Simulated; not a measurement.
# MgAlF5, PBE: a self-consistent calculation at fixed positions

Program: an electronic-structure code (development build), plane waves with its own PAW datasets. The cell is strained, with displaced atoms. It was generated, and needn't be a real material.

## Input

Lengths are in Å, energies in eV and positions fractional. Keys for the starting density, mixing and convergence are left out.

```yaml
crystal:
  lattice:
    - [-0.000339, 0.009297, 3.466003]
    - [3.645768, -3.064673, 1.72462]
    - [3.621198, 3.035105, -1.725316]
  atoms:
    - { symbol: Mg, position: [0.965291, 0.990006, 0.986832] }
    - { symbol: Al, position: [0.00334, 0.494953, 0.509085] }
    - { symbol: F, position: [0.021869, 0.745494, 0.727664] }
    - { symbol: F, position: [0.012328, 0.251703, 0.301496] }
    - { symbol: F, position: [0.49973, 0.491157, 0.472358] }
    - { symbol: F, position: [0.726099, 0.763156, 0.205597] }
    - { symbol: F, position: [0.312583, 0.198088, 0.8178] }
kpoints:
  mp_grid: { grid: [6, 4, 4], shift: [0.5, 0.0, 0.5] }
magnetization:
  spin_polarized: false
scf:
  occupations: { method: fermi_dirac }
  lower_state_search: "off"
hamiltonian:
  pseudopotentials: { kind: paw }
  xc: pbe
basis:
  ecutwfc: 420
```

## Result

- Free energy: -6512.8384 eV per cell, -930.4055 eV per atom (its zero depends on the PAW datasets)
- Energy extrapolated to zero smearing: -6512.8384 eV per cell
- Valence electrons: 48
- k-points at the start of the run: 48
- Spin: not polarised

Electrons near each atom are the smooth valence density's integral over a sphere (radii in Å: Mg 1.40, Al 1.40, F 0.96). The spheres may overlap, only waves up to 11 Å⁻¹ are summed, and the values aren't ionic charges.

| Atom | Electrons |
|---|---|
| Mg 1 | 9.52 |
| Al 2 | 6.18 |
| F 3 | 6.84 |
| F 4 | 6.85 |
| F 5 | 6.89 |
| F 6 | 6.82 |
| F 7 | 6.80 |

Long-wave Fourier components of the smooth valence density, as its integral over the cell times exp(-iG·r), in electrons:

| h k l | d, Å | Re | Im |
|---|---|---|---|
| 0 1 0 | 4.695 | 2.83 | 0.43 |
| 0 0 1 | 4.657 | 2.03 | -0.49 |
| 0 1 1 | 3.633 | 14.2 | 4.01 |
| 1 0 -1 | 3.128 | -2.05 | 0.60 |
| 1 1 0 | 3.128 | 0.83 | 2.29 |
| 0 1 -1 | 3.054 | 14.7 | -1.50 |
| 1 0 0 | 3.022 | 9.86 | 0.72 |
| 1 1 -1 | 3.008 | 9.49 | 1.77 |
| 0 2 0 | 2.348 | -6.71 | -0.92 |
| 0 0 2 | 2.329 | -4.51 | 5.21 |
| 1 -1 -1 | 2.328 | -8.29 | 1.92 |
| 1 2 0 | 2.321 | -9.18 | 2.33 |
| 1 1 1 | 2.318 | -11.3 | 3.25 |
| 1 0 -2 | 2.312 | -10.1 | 1.15 |

This state isn't known to be the ground state.
